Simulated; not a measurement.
# Eu2P2O8, r2SCAN: a self-consistent calculation at fixed positions

Program: an electronic-structure code (development build), plane waves with its own PAW datasets. The cell is a known structure type with other elements put in, at an estimated volume. It was generated, and needn't be a real material.

## Input

Lengths are in Å, energies in eV and positions fractional. Keys for the starting density, mixing and convergence are left out.

```yaml
crystal:
  lattice:
    - [-3.51722903, 3.51722903, 3.08055154]
    - [3.51722903, -3.51722903, 3.08055154]
    - [3.51722903, 3.51722903, -3.08055154]
  atoms:
    - { symbol: Eu, position: [0.875, 0.125, 0.75] }
    - { symbol: Eu, position: [0.125, 0.875, 0.25] }
    - { symbol: P, position: [0.625, 0.375, 0.25] }
    - { symbol: P, position: [0.375, 0.625, 0.75] }
    - { symbol: O, position: [0.289, 0.215, 0.074] }
    - { symbol: O, position: [0.215, 0.641, 0.926] }
    - { symbol: O, position: [0.641, 0.215, 0.426] }
    - { symbol: O, position: [0.215, 0.289, 0.574] }
    - { symbol: O, position: [0.711, 0.785, 0.926] }
    - { symbol: O, position: [0.785, 0.711, 0.426] }
    - { symbol: O, position: [0.359, 0.785, 0.574] }
    - { symbol: O, position: [0.785, 0.359, 0.074] }
kpoints:
  mp_grid: { grid: [4, 4, 4], shift: [0.0, 0.0, 0.0] }
magnetization:
  spin_polarized: false
scf:
  occupations: { method: fermi_dirac }
  lower_state_search: standard
hamiltonian:
  pseudopotentials: { kind: paw }
  xc: r2scan
basis:
  ecutwfc: 500
```

## Result

- Free energy: -23629.5313 eV per cell, -1969.1276 eV per atom (its zero depends on the PAW datasets)
- Energy extrapolated to zero smearing: -23629.5293 eV per cell
- Valence electrons: 92
- k-points at the start of the run: 36 (the crystal's symmetry wasn't imposed)
- Spin: not polarised

Electrons near each atom are the smooth valence density's integral over a sphere (radii in Å: Eu 1.40, P 1.39, O 0.95). The spheres may overlap, only waves up to 11 Å⁻¹ are summed, and the values aren't ionic charges.

| Atom | Electrons |
|---|---|
| Eu 1 | 14.65 |
| Eu 2 | 14.65 |
| P 3 | 8.88 |
| P 4 | 8.88 |
| O 5 | 5.90 |
| O 6 | 5.90 |
| O 7 | 5.90 |
| O 8 | 5.90 |
| O 9 | 5.90 |
| O 10 | 5.90 |
| O 11 | 5.90 |
| O 12 | 5.90 |

Long-wave Fourier components of the smooth valence density, as the integral over the cell of the density times exp(-iG·r), in electrons:

| h k l | d, Å | Re | Im |
|---|---|---|---|
| 0 1 0 | 4.635 | 9.13 | 0.00 |
| 0 1 -1 | 4.635 | -9.13 | 0.00 |
| 1 0 0 | 4.635 | 9.13 | 0.00 |
| 1 0 -1 | 4.635 | 9.13 | 0.00 |
| 1 -1 -1 | 3.517 | 33.4 | 0.00 |
| 1 -1 1 | 3.517 | -33.4 | 0.00 |
| 0 1 1 | 2.802 | 1.10 | 0.00 |
| 0 1 -2 | 2.802 | -1.10 | 0.00 |
| 1 0 1 | 2.802 | -1.11 | 0.00 |
| 1 0 -2 | 2.802 | -1.11 | 0.00 |
| 1 -2 0 | 2.802 | -1.11 | 0.00 |
| 1 -2 1 | 2.802 | -1.11 | 0.00 |
| 2 -1 0 | 2.802 | -1.10 | 0.00 |
| 2 -1 -1 | 2.802 | 1.10 | 0.00 |

This state isn't known to be the ground state. Spin polarisation was switched off, and a magnetic state may lie much lower.
